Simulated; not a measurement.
# Sc2Si4, PBE: a self-consistent calculation at fixed positions

Program: an electronic-structure code (development build), plane waves with its own PAW datasets. The cell is strained, with displaced atoms. It was generated, and needn't be a real material.

## Input

Lengths are in Å, energies in eV and positions fractional. Keys for the starting density, mixing and convergence are left out.

```yaml
crystal:
  lattice:
    - [3.581399, -0.001144, -3.782919]
    - [-1.823464, 3.130286, -0.029996]
    - [3.619545, -0.052499, 3.818932]
  atoms:
    - { symbol: Sc, position: [0.013619, 0.008224, 0.038718] }
    - { symbol: Sc, position: [0.468945, 0.987048, 0.480461] }
    - { symbol: Si, position: [0.391438, 0.659169, 0.911284] }
    - { symbol: Si, position: [0.931041, 0.677683, 0.408019] }
    - { symbol: Si, position: [0.076589, 0.355233, 0.624706] }
    - { symbol: Si, position: [0.57458, 0.324578, 0.100286] }
kpoints:
  mp_grid: { grid: [4, 6, 4], shift: [0.5, 0.0, 0.0] }
magnetization:
  spin_polarized: false
scf:
  occupations: { method: fermi_dirac }
  lower_state_search: "off"
hamiltonian:
  pseudopotentials: { kind: paw }
  xc: pbe
basis:
  ecutwfc: 420
```

## Result

- Free energy: -6813.4715 eV per cell, -1135.5786 eV per atom (its zero depends on the PAW datasets)
- Energy extrapolated to zero smearing: -6813.4237 eV per cell
- Valence electrons: 38
- k-points at the start of the run: 48
- Spin: not polarised

Electrons near each atom are the smooth valence density's integral over a sphere (radii in Å: Sc 1.40, Si 1.40). The spheres may overlap, only waves up to 11 Å⁻¹ are summed, and the values aren't ionic charges.

| Atom | Electrons |
|---|---|
| Sc 1 | 9.91 |
| Sc 2 | 9.85 |
| Si 3 | 4.54 |
| Si 4 | 4.35 |
| Si 5 | 4.52 |
| Si 6 | 4.32 |

Long-wave Fourier components of the smooth valence density, as its integral over the cell times exp(-iG·r), in electrons:

| h k l | d, Å | Re | Im |
|---|---|---|---|
| 0 0 1 | 4.806 | 0.09 | -2.91 |
| 1 0 0 | 4.798 | 0.46 | -3.02 |
| 1 0 -1 | 3.800 | 7.72 | 0.92 |
| 0 1 -1 | 3.291 | -0.25 | 1.67 |
| 1 -1 0 | 3.249 | -0.41 | -1.04 |
| 1 -1 1 | 3.138 | 9.76 | -0.26 |
| 0 1 0 | 3.116 | 10.5 | 0.29 |
| 1 0 1 | 3.098 | 10.5 | -0.01 |
| 0 1 -2 | 2.438 | 11.3 | 1.51 |
| 1 1 -1 | 2.426 | 11.1 | 1.43 |
| 0 0 2 | 2.403 | 9.91 | -1.20 |
| 2 -1 0 | 2.402 | 10.9 | 1.06 |
| 2 0 0 | 2.399 | 10.6 | 1.10 |
| 1 -1 -1 | 2.394 | 11.2 | 1.18 |

This state isn't known to be the ground state.
